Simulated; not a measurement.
# NaTl4As3, PBE0: a self-consistent calculation at fixed positions

Program: an electronic-structure code (development build), plane waves with its own PAW datasets. The cell is a known structure type with other elements put in, at an estimated volume. It was generated, and needn't be a real material.

## Input

Lengths are in Å, energies in eV and positions fractional. Keys for the starting density, mixing and convergence are left out.

```yaml
crystal:
  lattice:
    - [2.32624, 4.029159, 0.0]
    - [-2.32624, 4.029159, 0.0]
    - [0.0, -2.686106, 12.22242]
  atoms:
    - { symbol: Na, position: [0.5, 0.5, 0.5] }
    - { symbol: Tl, position: [0.09206, 0.09206, 0.27618] }
    - { symbol: Tl, position: [0.90794, 0.90794, 0.72382] }
    - { symbol: Tl, position: [0.3006, 0.3006, 0.9018] }
    - { symbol: Tl, position: [0.6994, 0.6994, 0.0982] }
    - { symbol: As, position: [0.22599, 0.22599, 0.67797] }
    - { symbol: As, position: [0.77401, 0.77401, 0.32203] }
    - { symbol: As, position: [0.0, 0.0, 0.0] }
kpoints:
  mp_grid: { grid: [3, 3, 1], shift: [0, 0, 0] }
magnetization:
  spin_polarized: false
scf:
  occupations: { method: fermi_dirac }
hamiltonian:
  pseudopotentials: { kind: paw }
  xc: pbe0
basis:
  ecutwfc: 420
```

## Result

The hybrid ran on the mesh above. Its free energy and density were then corrected to a 5×5×2 mesh, by adding the change that a PBE run showed between the two meshes.

- Free energy: -61835.8000 eV per cell, -7729.4750 eV per atom (its zero depends on the PAW datasets)
- Valence electrons: 106
- k-points at the start of the run: 4
- Spin: not polarised

Electrons near each atom are the smooth valence density's integral over a sphere (radii in Å: Na 1.40, Tl 1.40, As 1.40). The spheres may overlap, only waves up to 11 Å⁻¹ are summed, and the values aren't ionic charges.

| Atom | Electrons |
|---|---|
| Na 1 | 8.13 |
| Tl 2 | 11.32 |
| Tl 3 | 11.32 |
| Tl 4 | 11.29 |
| Tl 5 | 11.29 |
| As 6 | 14.01 |
| As 7 | 14.01 |
| As 8 | 13.90 |

Long-wave Fourier components of the smooth valence density, as its integral over the cell times exp(-iG·r), in electrons:

| h k l | d, Å | Re | Im |
|---|---|---|---|
| 0 0 1 | 12.222 | 9.30 | 0.00 |
| 0 0 2 | 6.111 | -8.50 | 0.00 |
| 0 0 3 | 4.074 | 31.4 | 0.00 |
| 1 1 -1 | 4.005 | 17.4 | 0.00 |
| 0 1 0 | 4.005 | 17.3 | 0.00 |
| 1 0 0 | 4.005 | 17.3 | 0.00 |
| 1 1 0 | 3.935 | -10.5 | 0.00 |
| 0 1 -1 | 3.935 | -10.4 | 0.00 |
| 1 0 -1 | 3.935 | -10.4 | 0.00 |
| 1 1 -2 | 3.689 | 30.8 | 0.00 |
| 0 1 1 | 3.689 | 30.8 | 0.00 |
| 1 0 1 | 3.689 | 30.8 | 0.00 |
| 1 1 1 | 3.531 | -12.5 | 0.00 |
| 0 1 -2 | 3.531 | -12.5 | 0.00 |

This state isn't known to be the ground state.
